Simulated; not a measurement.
# Se4Rh2Ni, r2SCAN with spin-orbit coupling: a self-consistent calculation at fixed positions

Program: an electronic-structure code (development build), plane waves with its own PAW datasets. The cell is strained, with displaced atoms. It was generated, and needn't be a real material.

## Input

Lengths are in Å, energies in eV and positions fractional. Keys for the starting density, mixing and convergence are left out.

```yaml
crystal:
  lattice:
    - [0.040636, 3.615002, 0.011365]
    - [6.154992, -1.738915, -0.027303]
    - [3.011368, 0.016013, -5.606687]
  atoms:
    - { symbol: Se, position: [0.13288, 0.260471, 0.556974] }
    - { symbol: Se, position: [0.915094, 0.757455, 0.462885] }
    - { symbol: Se, position: [0.582828, 0.228352, 0.05392] }
    - { symbol: Se, position: [0.366029, 0.732435, 0.014361] }
    - { symbol: Rh, position: [0.77814, 0.431556, 0.309598] }
    - { symbol: Rh, position: [0.272233, 0.51879, 0.728683] }
    - { symbol: Ni, position: [0.017654, 0.014101, 0.01643] }
kpoints:
  mp_grid: { grid: [5, 4, 3], shift: [0.5, 0.0, 0.5] }
magnetization:
  noncollinear: true
  spin_orbit: true
scf:
  occupations: { method: fermi_dirac, width: 0.0115 }
hamiltonian:
  pseudopotentials: { kind: paw_fr }
  xc: r2scan
basis:
  ecutwfc: 500
```

## Result

- Free energy: -40561.5861 eV per cell, -5794.5123 eV per atom (its zero depends on the PAW datasets)
- Energy extrapolated to zero smearing: -40561.5849 eV per cell
- Valence electrons: 116
- k-points at the start of the run: 31
- Spin: spinor wavefunctions, with every site's spin moment under 0.01 μB

Electrons near each atom are the smooth valence density's integral over a sphere (radii in Å: Se 1.40, Rh 1.40, Ni 1.38). The spheres may overlap, only waves up to 11 Å⁻¹ are summed, and the values aren't ionic charges.

| Atom | Electrons |
|---|---|
| Se 1 | 15.60 |
| Se 2 | 15.13 |
| Se 3 | 15.28 |
| Se 4 | 15.12 |
| Rh 5 | 16.66 |
| Rh 6 | 16.45 |
| Ni 7 | 17.87 |

Long-wave Fourier components of the smooth valence density, as the integral over the cell of the density times exp(-iG·r), in electrons:

| h k l | d, Å | Re | Im |
|---|---|---|---|
| 0 0 1 | 5.596 | 9.40 | -5.04 |
| 0 1 0 | 5.429 | -11.3 | -5.71 |
| 0 1 1 | 5.383 | 20.6 | -3.84 |
| 1 0 0 | 3.453 | 14.7 | -7.37 |
| 1 -1 0 | 3.406 | 7.44 | -0.14 |
| 0 1 -1 | 3.207 | 21.6 | 4.35 |
| 0 1 2 | 3.179 | 17.6 | -2.06 |
| 1 0 1 | 3.150 | 6.58 | -5.44 |
| 1 -1 -1 | 3.134 | 15.7 | -5.93 |
| 0 2 1 | 3.087 | 18.1 | -6.96 |
| 0 0 2 | 2.798 | 31.1 | -9.03 |
| 1 0 -1 | 2.764 | -41.4 | -4.08 |
| 1 -1 1 | 2.728 | -33.5 | 10.7 |
| 1 1 1 | 2.722 | 23.7 | -4.99 |

A later search on this cell and these settings reached a state 5.5 meV per atom lower, so the state above isn't the ground state.
